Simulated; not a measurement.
# Na2O2Ba, PBE with spin-orbit coupling: a self-consistent calculation at fixed positions

Program: an electronic-structure code (development build), plane waves with its own PAW datasets. The cell is a known structure type with other elements put in, at an estimated volume. It was generated, and needn't be a real material.

## Input

Lengths are in Å, energies in eV and positions fractional. Keys for the starting density, mixing and convergence are left out.

```yaml
crystal:
  lattice:
    - [0.0, 3.41065, 0.0]
    - [5.013732, 0.0, 0.0]
    - [2.506866, 1.705325, -5.242275]
  atoms:
    - { symbol: Na, position: [0.32, 0.32, 0.36] }
    - { symbol: Na, position: [0.68, 0.68, 0.64] }
    - { symbol: O, position: [0.36, 0.86, 0.28] }
    - { symbol: O, position: [0.64, 0.14, 0.72] }
    - { symbol: Ba, position: [0.0, 0.0, 0.0] }
kpoints:
  mp_grid: { grid: [6, 4, 4], shift: [0.5, 0.0, 0.5] }
magnetization:
  noncollinear: true
  spin_orbit: true
scf:
  occupations: { method: fermi_dirac }
hamiltonian:
  pseudopotentials: { kind: paw_fr }
  xc: pbe
basis:
  ecutwfc: 420
```

## Result

- Free energy: -10062.7557 eV per cell, -2012.5511 eV per atom (its zero depends on the PAW datasets)
- Energy extrapolated to zero smearing: -10062.7171 eV per cell
- Valence electrons: 40
- k-points at the start of the run: 96 (the crystal's symmetry wasn't imposed)
- Spin: spinor wavefunctions, with every site's spin moment under 0.01 μB

Electrons near each atom are the smooth valence density's integral over a sphere (radii in Å: Na 1.40, O 0.95, Ba 1.40). The spheres may overlap, only waves up to 11 Å⁻¹ are summed, and the values aren't ionic charges.

| Atom | Electrons |
|---|---|
| Na 1 | 8.31 |
| Na 2 | 8.31 |
| O 3 | 5.66 |
| O 4 | 5.66 |
| Ba 5 | 7.85 |

Long-wave Fourier components of the smooth valence density, as its integral over the cell times exp(-iG·r), in electrons:

| h k l | d, Å | Re | Im |
|---|---|---|---|
| 0 0 1 | 5.242 | -5.49 | 0.00 |
| 0 1 0 | 4.523 | 6.77 | 0.00 |
| 0 1 1 | 4.523 | 6.77 | 0.00 |
| 1 0 0 | 3.243 | -8.00 | 0.00 |
| 1 0 1 | 3.243 | -8.00 | 0.00 |
| 0 1 2 | 2.867 | 8.10 | 0.00 |
| 0 1 -1 | 2.867 | 8.10 | 0.00 |
| 1 1 1 | 2.820 | 7.36 | 0.00 |
| 1 -1 0 | 2.820 | 7.36 | 0.00 |
| 0 0 2 | 2.621 | -7.31 | 0.00 |
| 0 2 1 | 2.507 | 22.4 | 0.00 |
| 1 1 0 | 2.483 | -4.07 | 0.00 |
| 1 1 2 | 2.483 | -4.07 | 0.00 |
| 1 -1 1 | 2.483 | -4.07 | 0.00 |

This state isn't known to be the ground state.
